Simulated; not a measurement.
# O2C3AsH5, RPBE: a self-consistent calculation at fixed positions

Program: an electronic-structure code (development build), plane waves with its own PAW datasets. The system is an isolated atom, molecule or cluster in a periodic box.

## Input

Lengths are in Å, energies in eV and positions fractional. Keys for the starting density, mixing and convergence are left out.

```yaml
crystal:
  lattice:
    - [11.745121, 0.0, 0.0]
    - [0.0, 9.8077, 0.0]
    - [0.0, 0.0, 13.432942]
  atoms:
    - { symbol: O, position: [0.385658326, 0.584477574, 0.725727976] }
    - { symbol: C, position: [0.451984966, 0.581428554, 0.639719439] }
    - { symbol: C, position: [0.506120502, 0.582682403, 0.560812093] }
    - { symbol: O, position: [0.570470926, 0.562306591, 0.471972793] }
    - { symbol: C, position: [0.505179091, 0.475286288, 0.41442386] }
    - { symbol: As, position: [0.585137283, 0.458366143, 0.274272024] }
    - { symbol: H, position: [0.313686001, 0.624348182, 0.707227087] }
    - { symbol: H, position: [0.507423227, 0.375651818, 0.449273365] }
    - { symbol: H, position: [0.423815944, 0.516378825, 0.389348279] }
    - { symbol: H, position: [0.686313999, 0.388187491, 0.317947096] }
    - { symbol: H, position: [0.636109891, 0.597464395, 0.276199754] }
kpoints:
  mp_grid: { grid: [1, 1, 1], shift: [0.0, 0.0, 0.0] }
magnetization:
  spin_polarized: false
scf:
  occupations: { method: gaussian, width: 0.0213 }
  lower_state_search: "off"
hamiltonian:
  pseudopotentials: { kind: paw }
  xc: rpbe
basis:
  ecutwfc: 420
```

## Result

- Free energy: -6831.5667 eV per cell, -621.0515 eV per atom (its zero depends on the PAW datasets)
- Energy extrapolated to zero smearing: -6831.5667 eV per cell
- Valence electrons: 44
- k-points at the start of the run: 1
- Spin: not polarised

Electrons near each atom are the smooth valence density's integral over a sphere (radii in Å: O 0.95, C 1.06, As 1.40, H 0.66). The spheres may overlap, only waves up to 11 Å⁻¹ are summed, and the values aren't ionic charges.

| Atom | Electrons |
|---|---|
| O 1 | 5.93 |
| C 2 | 4.64 |
| C 3 | 4.58 |
| O 4 | 5.93 |
| C 5 | 4.65 |
| As 6 | 14.43 |
| H 7 | 1.06 |
| H 8 | 0.89 |
| H 9 | 0.89 |
| H 10 | 0.72 |
| H 11 | 0.72 |

Long-wave Fourier components of the smooth valence density, as its integral over the cell times exp(-iG·r), in electrons:

| h k l | d, Å | Re | Im |
|---|---|---|---|
| 0 0 1 | 13.433 | -20.8 | -9.04 |
| 1 0 0 | 11.745 | -36.9 | 5.67 |
| 0 1 0 | 9.808 | -38.4 | 4.59 |
| 1 0 1 | 8.842 | 32.6 | 5.22 |
| 1 0 -1 | 8.842 | 4.28 | -10.3 |
| 0 1 1 | 7.921 | 8.88 | 5.25 |
| 0 1 -1 | 7.921 | 27.2 | -13.1 |
| 1 1 0 | 7.528 | 36.3 | -9.32 |
| 1 -1 0 | 7.528 | 28.4 | -1.65 |
| 0 0 2 | 6.716 | -10.7 | 3.45 |
| 1 1 1 | 6.567 | -21.2 | -1.12 |
| 1 1 -1 | 6.567 | -11.3 | 12.9 |
| 1 -1 1 | 6.567 | -35.3 | -10.0 |
| 1 -1 -1 | 6.567 | 3.73 | 7.60 |

This state isn't known to be the ground state.
